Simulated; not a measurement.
# Ag2Al2S4, a composed functional: a self-consistent calculation at fixed positions

Program: an electronic-structure code (development build), plane waves with its own PAW datasets. The cell is strained, with displaced atoms. It was generated, and needn't be a real material.

## Input

Lengths are in Å, energies in eV and positions fractional. Keys for the starting density, mixing and convergence are left out.

```yaml
crystal:
  lattice:
    - [-0.010113, 5.789972, -0.016275]
    - [5.758973, -0.010113, -0.063534]
    - [2.931661, 2.90459, -5.201621]
  atoms:
    - { symbol: Ag, position: [0.975497, 0.982444, 0.029583] }
    - { symbol: Ag, position: [0.766254, 0.249403, 0.503312] }
    - { symbol: Al, position: [0.498806, 0.496141, 0.999147] }
    - { symbol: Al, position: [0.254334, 0.755429, 0.511919] }
    - { symbol: S, position: [0.398784, 0.42391, 0.727085] }
    - { symbol: S, position: [0.588056, 0.123276, 0.255584] }
    - { symbol: S, position: [0.892944, 0.835172, 0.748679] }
    - { symbol: S, position: [0.182527, 0.617243, 0.26233] }
kpoints:
  mp_grid: { grid: [4, 4, 4], shift: [0.0, 0.5, 0.5] }
magnetization:
  spin_polarized: false
scf:
  occupations: { method: fermi_dirac, width: 0.017 }
  lower_state_search: "off"
hamiltonian:
  pseudopotentials: { kind: paw }
  xc: { exchange: pbe, correlation: vwn5 }
basis:
  ecutwfc: 420
```

## Result

- Free energy: -20073.1675 eV per cell, -2509.1459 eV per atom (its zero depends on the PAW datasets)
- Energy extrapolated to zero smearing: -20073.1675 eV per cell
- Valence electrons: 68
- k-points at the start of the run: 32
- Spin: not polarised

Electrons near each atom are the smooth valence density's integral over a sphere (radii in Å: Ag 1.40, Al 1.40, S 1.32). The spheres may overlap, only waves up to 11 Å⁻¹ are summed, and the values aren't ionic charges.

| Atom | Electrons |
|---|---|
| Ag 1 | 18.03 |
| Ag 2 | 18.07 |
| Al 3 | 2.30 |
| Al 4 | 2.56 |
| S 5 | 5.52 |
| S 6 | 5.56 |
| S 7 | 5.55 |
| S 8 | 5.52 |

Long-wave Fourier components of the smooth valence density, as the integral over the cell of the density times exp(-iG·r), in electrons:

| h k l | d, Å | Re | Im |
|---|---|---|---|
| 0 0 1 | 5.161 | -1.51 | -2.60 |
| 0 1 1 | 5.076 | 13.5 | 12.0 |
| 1 0 1 | 5.062 | 11.4 | -12.5 |
| 1 0 0 | 5.037 | 14.0 | 15.4 |
| 0 1 0 | 4.982 | 12.8 | -11.2 |
| 1 -1 0 | 4.090 | 0.19 | 2.15 |
| 1 1 1 | 4.075 | -0.10 | 3.12 |
| 1 1 2 | 3.229 | 26.7 | -15.1 |
| 1 -1 -1 | 3.224 | 26.1 | -9.73 |
| 1 -1 1 | 3.187 | 28.3 | 7.59 |
| 1 1 0 | 3.168 | 28.0 | 13.4 |
| 0 1 2 | 2.983 | 12.0 | -16.1 |
| 1 0 2 | 2.965 | 14.6 | 10.8 |
| 1 0 -1 | 2.950 | 11.8 | -8.75 |

This state isn't known to be the ground state.
